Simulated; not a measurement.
# K4Ti2F12O, BLYP: a self-consistent calculation at fixed positions

Program: an electronic-structure code (development build), plane waves with its own PAW datasets. The cell is a crystal's, with a point defect. It was generated, and needn't be a real material.

## Input

Lengths are in Å, energies in eV and positions fractional. Keys for the starting density, mixing and convergence are left out.

```yaml
crystal:
  lattice:
    - [2.903356, 5.045645, 0.011107]
    - [-2.93148, 5.061883, -0.005069]
    - [0.026305, 0.005669, 9.462541]
  atoms:
    - { symbol: K, position: [0.337668, 0.328161, 0.347648] }
    - { symbol: K, position: [0.343654, 0.348332, 0.848043] }
    - { symbol: K, position: [0.65653, 0.678254, 0.149497] }
    - { symbol: K, position: [0.66905, 0.657462, 0.656972] }
    - { symbol: Ti, position: [0.991919, 0.003052, 0.00827] }
    - { symbol: Ti, position: [0.998148, 0.995745, 0.504402] }
    - { symbol: F, position: [0.152441, 0.148078, 0.111432] }
    - { symbol: F, position: [0.154743, 0.16395, 0.606336] }
    - { symbol: F, position: [0.689096, 0.156536, 0.110045] }
    - { symbol: F, position: [0.692302, 0.160862, 0.603236] }
    - { symbol: F, position: [0.152952, 0.693153, 0.109173] }
    - { symbol: F, position: [0.15393, 0.693379, 0.611539] }
    - { symbol: F, position: [0.305002, 0.843282, 0.388037] }
    - { symbol: F, position: [0.311902, 0.843693, 0.880958] }
    - { symbol: F, position: [0.832867, 0.848923, 0.391597] }
    - { symbol: F, position: [0.836998, 0.844659, 0.891588] }
    - { symbol: F, position: [0.845474, 0.306916, 0.389962] }
    - { symbol: F, position: [0.84717, 0.308454, 0.888774] }
    - { symbol: O, position: [0.11619, 0.012561, 0.2718] }
kpoints:
  mp_grid: { grid: [4, 4, 2], shift: [0.5, 0.5, 0.0] }
magnetization:
  spin_polarized: false
scf:
  occupations: { method: fermi_dirac }
  lower_state_search: "off"
hamiltonian:
  pseudopotentials: { kind: paw }
  xc: blyp
total_charge: 1
basis:
  ecutwfc: 420
```

## Result

- Free energy: -21506.2653 eV per cell, -1131.9087 eV per atom (its zero depends on the PAW datasets)
- Energy extrapolated to zero smearing: -21506.1774 eV per cell
- Valence electrons: 149
- k-points at the start of the run: 16
- Spin: not polarised

Electrons near each atom are the smooth valence density's integral over a sphere (radii in Å: K 1.40, Ti 1.40, F 0.96, O 0.95). The spheres may overlap, only waves up to 11 Å⁻¹ are summed, and the values aren't ionic charges.

| Atom | Electrons |
|---|---|
| K 1 | 7.80 |
| K 2 | 7.79 |
| K 3 | 7.79 |
| K 4 | 7.79 |
| Ti 5 | 12.36 |
| Ti 6 | 12.45 |
| F 7 | 6.71 |
| F 8 | 6.68 |
| F 9 | 6.73 |
| F 10 | 6.72 |
| F 11 | 6.72 |
| F 12 | 6.70 |
| F 13 | 6.73 |
| F 14 | 6.67 |
| F 15 | 6.70 |
| F 16 | 6.68 |
| F 17 | 6.67 |
| F 18 | 6.69 |
| O 19 | 5.40 |

Long-wave Fourier components of the smooth valence density, as its integral over the cell times exp(-iG·r), in electrons:

| h k l | d, Å | Re | Im |
|---|---|---|---|
| 0 0 1 | 9.462 | -0.82 | -5.60 |
| 0 1 0 | 5.065 | 29.5 | -0.26 |
| 1 1 0 | 5.054 | 29.3 | -2.92 |
| 1 0 0 | 5.041 | 27.4 | -2.05 |
| 0 0 2 | 4.731 | 18.3 | 0.33 |
| 0 1 -1 | 4.474 | 0.26 | 8.22 |
| 1 1 1 | 4.460 | -3.31 | -2.50 |
| 1 0 1 | 4.459 | -4.46 | -3.03 |
| 0 1 1 | 4.458 | -1.63 | -5.89 |
| 1 1 -1 | 4.455 | 3.01 | 3.48 |
| 1 0 -1 | 4.439 | 2.17 | 4.83 |
| 0 1 -2 | 3.465 | 16.5 | -0.75 |
| 1 0 2 | 3.459 | 21.8 | 3.44 |
| 1 1 2 | 3.456 | 17.5 | 4.33 |

This state isn't known to be the ground state.
